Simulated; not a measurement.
# P2Pd2Sr, PBEsol: a self-consistent calculation at fixed positions

Program: an electronic-structure code (development build), plane waves with its own PAW datasets. The cell is strained, with displaced atoms. It was generated, and needn't be a real material.

## Input

Lengths are in Å, energies in eV and positions fractional. Keys for the starting density, mixing and convergence are left out.

```yaml
crystal:
  lattice:
    - [-0.011741, 4.364658, 0.003841]
    - [4.309128, -0.011741, 0.005455]
    - [2.142443, 2.172057, -4.956693]
  atoms:
    - { symbol: P, position: [0.397137, 0.432049, 0.221559] }
    - { symbol: P, position: [0.648639, 0.582713, 0.743486] }
    - { symbol: Pd, position: [0.750461, 0.205647, 0.494957] }
    - { symbol: Pd, position: [0.274696, 0.79006, 0.481137] }
    - { symbol: Sr, position: [0.057295, 0.938966, 0.020699] }
kpoints:
  mp_grid: { grid: [5, 5, 4], shift: [0.5, 0.0, 0.5] }
magnetization:
  spin_polarized: false
scf:
  occupations: { method: fermi_dirac }
  lower_state_search: "off"
hamiltonian:
  pseudopotentials: { kind: paw }
  xc: pbesol
basis:
  ecutwfc: 420
```

## Result

- Free energy: -18789.4016 eV per cell, -3757.8803 eV per atom (its zero depends on the PAW datasets)
- Energy extrapolated to zero smearing: -18789.3592 eV per cell
- Valence electrons: 56
- k-points at the start of the run: 50
- Spin: not polarised

Electrons near each atom are the smooth valence density's integral over a sphere (radii in Å: P 1.39, Pd 1.40, Sr 1.40). The spheres may overlap, only waves up to 11 Å⁻¹ are summed, and the values aren't ionic charges.

| Atom | Electrons |
|---|---|
| P 1 | 4.61 |
| P 2 | 4.58 |
| Pd 3 | 17.38 |
| Pd 4 | 17.39 |
| Sr 5 | 8.13 |

Long-wave Fourier components of the smooth valence density, as its integral over the cell times exp(-iG·r), in electrons:

| h k l | d, Å | Re | Im |
|---|---|---|---|
| 0 0 1 | 4.961 | -22.7 | -3.17 |
| 1 0 0 | 3.998 | -0.25 | -1.47 |
| 1 0 1 | 3.993 | 2.11 | -2.78 |
| 0 1 0 | 3.956 | 8.06 | 2.63 |
| 0 1 1 | 3.949 | -3.00 | 0.84 |
| 1 -1 0 | 3.075 | -16.3 | -1.40 |
| 1 1 1 | 3.058 | -14.4 | -1.02 |
| 1 0 -1 | 2.638 | 7.81 | -1.67 |
| 1 0 2 | 2.634 | 4.81 | -2.10 |
| 0 1 -1 | 2.627 | -2.04 | 2.13 |
| 0 1 2 | 2.620 | 9.37 | 1.42 |
| 1 -1 1 | 2.614 | 23.4 | -3.25 |
| 1 -1 -1 | 2.613 | 22.6 | -5.48 |
| 1 1 0 | 2.607 | 23.9 | -1.30 |

This state isn't known to be the ground state.
